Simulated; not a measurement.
# Na2Sc2Se4, BLYP: a self-consistent calculation at fixed positions

Program: an electronic-structure code (development build), plane waves with its own PAW datasets. The cell is strained, with displaced atoms. It was generated, and needn't be a real material.

## Input

Lengths are in Å, energies in eV and positions fractional. Keys for the starting density, mixing and convergence are left out.

```yaml
crystal:
  lattice:
    - [6.052637, 3.088467, 0.082707]
    - [-2.111276, 3.250812, -0.040495]
    - [2.126043, 1.009775, 7.022006]
  atoms:
    - { symbol: Na, position: [0.018594, 0.006644, 0.005679] }
    - { symbol: Na, position: [0.46553, 0.477556, 0.015711] }
    - { symbol: Sc, position: [0.991588, 0.468615, 0.520202] }
    - { symbol: Sc, position: [0.472343, 0.994166, 0.518787] }
    - { symbol: Se, position: [0.245932, 0.460807, 0.731309] }
    - { symbol: Se, position: [0.740788, 0.978208, 0.720232] }
    - { symbol: Se, position: [0.194453, 0.075234, 0.300167] }
    - { symbol: Se, position: [0.70981, 0.5515, 0.286174] }
kpoints:
  mp_grid: { grid: [3, 5, 3], shift: [0.0, 0.5, 0.0] }
magnetization:
  spin_polarized: false
scf:
  occupations: { method: fermi_dirac }
  lower_state_search: "off"
hamiltonian:
  pseudopotentials: { kind: paw }
  xc: blyp
basis:
  ecutwfc: 420
```

## Result

- Free energy: -29195.1317 eV per cell, -3649.3915 eV per atom (its zero depends on the PAW datasets)
- Energy extrapolated to zero smearing: -29195.1313 eV per cell
- Valence electrons: 104
- k-points at the start of the run: 23
- Spin: not polarised

Electrons near each atom are the smooth valence density's integral over a sphere (radii in Å: Na 1.40, Sc 1.40, Se 1.40). The spheres may overlap, only waves up to 11 Å⁻¹ are summed, and the values aren't ionic charges.

| Atom | Electrons |
|---|---|
| Na 1 | 8.31 |
| Na 2 | 8.28 |
| Sc 3 | 9.65 |
| Sc 4 | 9.53 |
| Se 5 | 15.24 |
| Se 6 | 15.17 |
| Se 7 | 15.26 |
| Se 8 | 15.11 |

Long-wave Fourier components of the smooth valence density, as its integral over the cell times exp(-iG·r), in electrons:

| h k l | d, Å | Re | Im |
|---|---|---|---|
| 0 0 1 | 6.992 | -15.0 | 1.94 |
| 1 0 0 | 6.389 | 1.13 | -3.33 |
| 1 0 1 | 5.740 | 0.26 | -2.53 |
| 1 0 -1 | 4.098 | -1.22 | -0.53 |
| 0 1 0 | 3.855 | -0.28 | -5.68 |
| 1 0 2 | 3.601 | 2.68 | -1.94 |
| 0 0 2 | 3.496 | -15.8 | -0.14 |
| 1 -1 0 | 3.444 | 19.0 | 5.52 |
| 0 1 -1 | 3.403 | -1.47 | -0.68 |
| 1 -1 1 | 3.356 | -17.5 | -12.5 |
| 0 1 1 | 3.349 | -1.74 | 2.10 |
| 2 0 1 | 3.347 | -2.48 | -1.60 |
| 2 0 0 | 3.195 | -15.9 | -10.6 |
| 1 1 0 | 3.174 | -7.21 | -2.23 |

This state isn't known to be the ground state.
